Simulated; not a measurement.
# SrAg2Si2, PBE0: a self-consistent calculation at fixed positions

Program: an electronic-structure code (development build), plane waves with its own PAW datasets. The cell is a known structure type with other elements put in, at an estimated volume. It was generated, and needn't be a real material.

## Input

Lengths are in Å, energies in eV and positions fractional. Keys for the starting density, mixing and convergence are left out.

```yaml
crystal:
  lattice:
    - [0.0, 4.618582, 0.0]
    - [4.618582, 0.0, 0.0]
    - [2.309291, 2.309291, -5.507535]
  atoms:
    - { symbol: Sr, position: [0.0, 0.0, 0.0] }
    - { symbol: Ag, position: [0.75, 0.25, 0.5] }
    - { symbol: Ag, position: [0.25, 0.75, 0.5] }
    - { symbol: Si, position: [0.388, 0.388, 0.224] }
    - { symbol: Si, position: [0.612, 0.612, 0.776] }
kpoints:
  mp_grid: { grid: [3, 3, 2], shift: [0, 0, 0] }
magnetization:
  spin_polarized: false
scf:
  occupations: { method: cold, width: 0.0172 }
hamiltonian:
  pseudopotentials: { kind: paw }
  xc: pbe0
basis:
  ecutwfc: 420
```

## Result

The hybrid ran on the mesh above. Its free energy and density were then corrected to a 4×4×3 mesh, by adding the change that a PBE run showed between the two meshes.

- Free energy: -20006.7914 eV per cell, -4001.3583 eV per atom (its zero depends on the PAW datasets)
- Valence electrons: 56
- k-points at the start of the run: 8
- Spin: not polarised

Electrons near each atom are the smooth valence density's integral over a sphere (radii in Å: Sr 1.40, Ag 1.40, Si 1.40). The spheres may overlap, only waves up to 11 Å⁻¹ are summed, and the values aren't ionic charges.

| Atom | Electrons |
|---|---|
| Sr 1 | 7.96 |
| Ag 2 | 18.04 |
| Ag 3 | 18.04 |
| Si 4 | 3.11 |
| Si 5 | 3.11 |

Long-wave Fourier components of the smooth valence density, as its integral over the cell times exp(-iG·r), in electrons:

| h k l | d, Å | Re | Im |
|---|---|---|---|
| 0 0 1 | 5.508 | -24.9 | 0.00 |
| 0 1 0 | 4.259 | 3.12 | 0.00 |
| 0 1 1 | 4.259 | 3.11 | 0.00 |
| 1 0 0 | 4.259 | 3.12 | 0.00 |
| 1 0 1 | 4.259 | 3.11 | 0.00 |
| 1 1 1 | 3.266 | -19.2 | 0.00 |
| 1 -1 0 | 3.266 | -19.2 | 0.00 |
| 0 1 2 | 2.874 | 5.24 | 0.00 |
| 0 1 -1 | 2.874 | 5.23 | 0.00 |
| 1 0 2 | 2.874 | 5.24 | 0.00 |
| 1 0 -1 | 2.874 | 5.23 | 0.00 |
| 1 1 0 | 2.809 | 28.5 | 0.00 |
| 1 1 2 | 2.809 | 28.6 | 0.00 |
| 1 -1 1 | 2.809 | 28.6 | 0.00 |

This state isn't known to be the ground state.
